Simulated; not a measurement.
# O6Sr2CuRe, PBE: a self-consistent calculation at fixed positions

Program: an electronic-structure code (development build), plane waves with its own PAW datasets. The cell is a known structure type with other elements put in, then strained and with its atoms displaced. It was generated, and needn't be a real material.

## Input

Lengths are in Å, energies in eV and positions fractional. Keys for the starting density, mixing and convergence are left out.

```yaml
crystal:
  lattice:
    - [0.018464, 5.285517, 0.02579]
    - [5.125938, 0.018464, 0.018087]
    - [2.558103, 2.631888, -3.971399]
  atoms:
    - { symbol: O, position: [0.209077, 0.296136, 0.99862] }
    - { symbol: O, position: [0.286883, 0.791838, 0.009357] }
    - { symbol: O, position: [0.794666, 0.688836, 0.004999] }
    - { symbol: O, position: [0.689336, 0.203282, 0.008998] }
    - { symbol: O, position: [0.28193, 0.279621, 0.442443] }
    - { symbol: O, position: [0.72835, 0.732782, 0.543757] }
    - { symbol: Sr, position: [0.753049, 0.257298, 0.505985] }
    - { symbol: Sr, position: [0.247112, 0.746302, 0.515202] }
    - { symbol: Cu, position: [0.997448, 0.001967, 0.008518] }
    - { symbol: Re, position: [0.49808, 0.500293, 0.003148] }
kpoints:
  mp_grid: { grid: [4, 4, 5], shift: [0.5, 0.0, 0.0] }
magnetization:
  spin_polarized: false
scf:
  occupations: { method: fermi_dirac }
  lower_state_search: "off"
hamiltonian:
  pseudopotentials: { kind: paw }
  xc: pbe
basis:
  ecutwfc: 420
```

## Result

- Free energy: -27989.4927 eV per cell, -2798.9493 eV per atom (its zero depends on the PAW datasets)
- Energy extrapolated to zero smearing: -27989.4411 eV per cell
- Valence electrons: 90
- k-points at the start of the run: 40
- Spin: not polarised

Electrons near each atom are the smooth valence density's integral over a sphere (radii in Å: O 0.95, Sr 1.40, Cu 1.40, Re 1.40). The spheres may overlap, only waves up to 11 Å⁻¹ are summed, and the values aren't ionic charges.

| Atom | Electrons |
|---|---|
| O 1 | 5.86 |
| O 2 | 5.85 |
| O 3 | 5.85 |
| O 4 | 5.88 |
| O 5 | 5.90 |
| O 6 | 5.85 |
| Sr 7 | 8.20 |
| Sr 8 | 8.21 |
| Cu 9 | 19.68 |
| Re 10 | 15.86 |

Long-wave Fourier components of the smooth valence density, as its integral over the cell times exp(-iG·r), in electrons:

| h k l | d, Å | Re | Im |
|---|---|---|---|
| 1 0 0 | 4.428 | 3.80 | -0.08 |
| 1 0 1 | 4.388 | 4.09 | -0.71 |
| 0 1 0 | 4.327 | 3.16 | -0.21 |
| 0 1 1 | 4.300 | 3.64 | -1.13 |
| 0 0 1 | 3.993 | 24.8 | -1.36 |
| 1 1 1 | 3.693 | 22.1 | -0.21 |
| 1 -1 0 | 3.667 | 21.9 | -0.55 |
| 1 1 0 | 2.727 | 19.9 | 0.94 |
| 1 -1 -1 | 2.703 | 19.7 | 0.97 |
| 1 -1 1 | 2.698 | 19.4 | -1.72 |
| 1 1 2 | 2.695 | 19.5 | -3.20 |
| 2 0 1 | 2.643 | 23.1 | -1.35 |
| 0 2 1 | 2.563 | 22.6 | -2.51 |
| 1 0 -1 | 2.387 | 9.58 | 0.11 |

This state isn't known to be the ground state.
